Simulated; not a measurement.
# B2O6Li2Cd2, r2SCAN: a self-consistent calculation at fixed positions

Program: an electronic-structure code (development build), plane waves with its own PAW datasets. The cell is a known structure type with other elements put in, at an estimated volume, with no exact symmetry. It was generated, and needn't be a real material.

## Input

Lengths are in Å, energies in eV and positions fractional. Keys for the starting density, mixing and convergence are left out.

```yaml
crystal:
  lattice:
    - [1.97526859, 4.04530506, 2.63674632]
    - [6.0790175, 0.00468494, -0.00753045]
    - [-0.0262509, 0.13075551, -5.2794723]
  atoms:
    - { symbol: B, position: [0.181102, 0.691655, 0.936102] }
    - { symbol: B, position: [0.828292, 0.280174, 0.074664] }
    - { symbol: O, position: [0.364293, 0.835657, 0.842429] }
    - { symbol: O, position: [0.646637, 0.160032, 0.133338] }
    - { symbol: O, position: [0.246598, 0.684924, 0.196624] }
    - { symbol: O, position: [0.731242, 0.289568, 0.777192] }
    - { symbol: Li, position: [0.410708, 0.345895, 0.346506] }
    - { symbol: Li, position: [0.584418, 0.648453, 0.666209] }
    - { symbol: Cd, position: [0.108836, 0.277227, 0.716438] }
    - { symbol: Cd, position: [0.827926, 0.755348, 0.240405] }
    - { symbol: O, position: [0.106375, 0.299408, 0.334638] }
    - { symbol: O, position: [0.973462, 0.682935, 0.718557] }
kpoints:
  mp_grid: { grid: [5, 4, 4], shift: [0.5, 0.0, 0.0] }
magnetization:
  spin_polarized: false
scf:
  occupations: { method: fermi_dirac }
hamiltonian:
  pseudopotentials: { kind: paw }
  xc: r2scan
basis:
  ecutwfc: 500
```

## Result

- Free energy: -20676.7609 eV per cell, -1723.0634 eV per atom (its zero depends on the PAW datasets)
- Energy extrapolated to zero smearing: -20676.7609 eV per cell
- Valence electrons: 88
- k-points at the start of the run: 42
- Spin: not polarised

Electrons near each atom are the smooth valence density's integral over a sphere (radii in Å: B 1.15, O 0.95, Li 1.40, Cd 1.40). The spheres may overlap, only waves up to 11 Å⁻¹ are summed, and the values aren't ionic charges.

| Atom | Electrons |
|---|---|
| B 1 | 6.33 |
| B 2 | 4.37 |
| O 3 | 5.69 |
| O 4 | 5.76 |
| O 5 | 6.04 |
| O 6 | 5.88 |
| Li 7 | 4.34 |
| Li 8 | 3.59 |
| Cd 9 | 18.89 |
| Cd 10 | 18.76 |
| O 11 | 5.87 |
| O 12 | 6.14 |

Long-wave Fourier components of the smooth valence density, as its integral over the cell times exp(-iG·r), in electrons:

| h k l | d, Å | Re | Im |
|---|---|---|---|
| 0 1 0 | 5.484 | -8.01 | -0.30 |
| 0 0 1 | 4.493 | 4.00 | 1.05 |
| 1 0 -1 | 4.392 | -22.2 | -0.46 |
| 1 1 0 | 4.296 | -16.8 | 0.58 |
| 1 0 0 | 4.108 | 19.6 | 1.58 |
| 0 1 1 | 3.934 | 24.5 | 3.00 |
| 1 1 -1 | 3.924 | -13.3 | 0.92 |
| 0 1 -1 | 3.147 | -13.3 | 8.32 |
| 1 -1 -1 | 3.083 | -4.71 | 5.35 |
| 1 2 0 | 2.941 | -12.7 | -0.79 |
| 1 -1 0 | 2.765 | 2.80 | 6.02 |
| 0 2 0 | 2.742 | -44.2 | 2.78 |
| 1 1 1 | 2.649 | 27.7 | 6.27 |
| 1 0 -2 | 2.640 | -21.9 | 0.65 |

This state isn't known to be the ground state.
